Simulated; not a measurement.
# Cu2Sb2Se4, a composed functional: a self-consistent calculation at fixed positions

Program: an electronic-structure code (development build), plane waves with its own PAW datasets. The cell is a known structure type with other elements put in, at an estimated volume. It was generated, and needn't be a real material.

## Input

Lengths are in Å, energies in eV and positions fractional. Keys for the starting density, mixing and convergence are left out.

```yaml
crystal:
  lattice:
    - [0.0, 5.860226, 0.0]
    - [5.860226, 0.0, 0.0]
    - [2.930113, 2.930113, -5.873395]
  atoms:
    - { symbol: Cu, position: [0.0, 0.0, 0.0] }
    - { symbol: Cu, position: [0.75, 0.25, 0.5] }
    - { symbol: Sb, position: [0.5, 0.5, 0.0] }
    - { symbol: Sb, position: [0.25, 0.75, 0.5] }
    - { symbol: Se, position: [0.375, 0.3912, 0.75] }
    - { symbol: Se, position: [0.6088, 0.125, 0.25] }
    - { symbol: Se, position: [0.875, 0.8588, 0.75] }
    - { symbol: Se, position: [0.1412, 0.625, 0.25] }
kpoints:
  mp_grid: { grid: [2, 2, 2], shift: [0, 0, 0] }
magnetization:
  spin_polarized: false
scf:
  occupations: { method: fermi_dirac, width: 0.0184 }
hamiltonian:
  pseudopotentials: { kind: paw }
  xc:
    exchange: hjs_pbesol
    correlation: pbesol
    exx: { coeff: 0.199, omega: 0.294 }
basis:
  ecutwfc: 420
```

## Result

The hybrid ran on the mesh above. Its free energy and density were then corrected to a 4×4×3 mesh, by adding the change that a PBEsol run showed between the two meshes.

- Free energy: -47787.1295 eV per cell, -5973.3912 eV per atom (its zero depends on the PAW datasets)
- Valence electrons: 132
- k-points at the start of the run: 4
- Spin: not polarised

Electrons near each atom are the smooth valence density's integral over a sphere (radii in Å: Cu 1.40, Sb 1.40, Se 1.40). The spheres may overlap, only waves up to 11 Å⁻¹ are summed, and the values aren't ionic charges.

| Atom | Electrons |
|---|---|
| Cu 1 | 18.34 |
| Cu 2 | 18.34 |
| Sb 3 | 13.33 |
| Sb 4 | 13.33 |
| Se 5 | 15.26 |
| Se 6 | 15.26 |
| Se 7 | 15.26 |
| Se 8 | 15.26 |

Long-wave Fourier components of the smooth valence density, as the integral over the cell of the density times exp(-iG·r), in electrons:

| h k l | d, Å | Re | Im |
|---|---|---|---|
| 0 1 0 | 5.244 | 3.12 | -3.12 |
| 0 1 1 | 5.244 | 3.12 | 3.12 |
| 1 0 0 | 5.244 | 3.12 | 3.12 |
| 1 0 1 | 5.244 | 3.12 | -3.12 |
| 1 1 0 | 3.386 | 50.0 | 46.6 |
| 1 1 2 | 3.386 | 50.0 | -46.6 |
| 1 -1 1 | 3.386 | 50.0 | 46.6 |
| 1 -1 -1 | 3.386 | 50.0 | -46.6 |
| 0 1 2 | 3.256 | 7.40 | -7.40 |
| 0 1 -1 | 3.256 | 7.40 | 7.40 |
| 1 0 2 | 3.256 | 7.40 | 7.40 |
| 1 0 -1 | 3.256 | 7.40 | -7.40 |
| 0 0 2 | 2.937 | 3.52 | 0.00 |
| 0 2 1 | 2.930 | 3.88 | 0.00 |

This state isn't known to be the ground state.
